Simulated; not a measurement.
# O4Yb2H2, a composed functional: a self-consistent calculation at fixed positions

Program: an electronic-structure code (development build), plane waves with its own PAW datasets. The cell is strained, with displaced atoms. It was generated, and needn't be a real material.

## Input

Lengths are in Å, energies in eV and positions fractional. Keys for the starting density, mixing and convergence are left out.

```yaml
crystal:
  lattice:
    - [5.73369, -0.016559, -0.021694]
    - [-0.010099, 3.515354, 0.004586]
    - [-1.393421, 0.009143, 3.941827]
  atoms:
    - { symbol: O, position: [0.585031, 0.725272, 0.761281] }
    - { symbol: O, position: [0.42789, 0.236019, 0.263237] }
    - { symbol: Yb, position: [0.204089, 0.74859, 0.341338] }
    - { symbol: Yb, position: [0.813089, 0.242756, 0.668877] }
    - { symbol: O, position: [0.055474, 0.745124, 0.764508] }
    - { symbol: O, position: [0.948945, 0.216474, 0.228021] }
    - { symbol: H, position: [0.584844, 0.755582, 0.974232] }
    - { symbol: H, position: [0.434779, 0.219412, 0.003846] }
kpoints:
  mp_grid: { grid: [4, 5, 5], shift: [0.5, 0.5, 0.0] }
magnetization:
  spin_polarized: false
scf:
  occupations: { method: cold, width: 0.0155 }
  lower_state_search: "off"
hamiltonian:
  pseudopotentials: { kind: paw }
  xc: { exchange: { pbe: 0.68, rpw86: 0.32 }, correlation: vwn5 }
basis:
  ecutwfc: 420
```

## Result

- Free energy: -30147.9504 eV per cell, -3768.4938 eV per atom (its zero depends on the PAW datasets)
- Energy extrapolated to zero smearing: -30147.9505 eV per cell
- Valence electrons: 74
- k-points at the start of the run: 50
- Spin: not polarised

Electrons near each atom are the smooth valence density's integral over a sphere (radii in Å: O 0.95, Yb 1.40, H 0.66). The spheres may overlap, only waves up to 11 Å⁻¹ are summed, and the values aren't ionic charges.

| Atom | Electrons |
|---|---|
| O 1 | 6.02 |
| O 2 | 5.84 |
| Yb 3 | 22.31 |
| Yb 4 | 22.33 |
| O 5 | 5.79 |
| O 6 | 5.78 |
| H 7 | 1.28 |
| H 8 | 0.79 |

Long-wave Fourier components of the smooth valence density, as the integral over the cell of the density times exp(-iG·r), in electrons:

| h k l | d, Å | Re | Im |
|---|---|---|---|
| 1 0 0 | 5.399 | 13.4 | -0.41 |
| 0 0 1 | 3.937 | -16.8 | 0.76 |
| 1 0 -1 | 3.859 | 25.2 | -0.10 |
| 0 1 0 | 3.515 | 1.33 | 0.14 |
| 1 -1 0 | 2.952 | -27.7 | 2.03 |
| 1 1 0 | 2.940 | 30.0 | -0.78 |
| 1 0 1 | 2.768 | -31.7 | 3.11 |
| 2 0 0 | 2.699 | -11.7 | 1.89 |
| 2 0 -1 | 2.688 | 17.5 | -2.03 |
| 0 1 1 | 2.625 | 8.96 | -1.68 |
| 0 1 -1 | 2.619 | -9.23 | 0.93 |
| 1 -1 -1 | 2.606 | 22.9 | -0.58 |
| 1 1 -1 | 2.591 | -22.8 | -0.61 |
| 1 -1 1 | 2.175 | 5.47 | 0.19 |

This state isn't known to be the ground state.
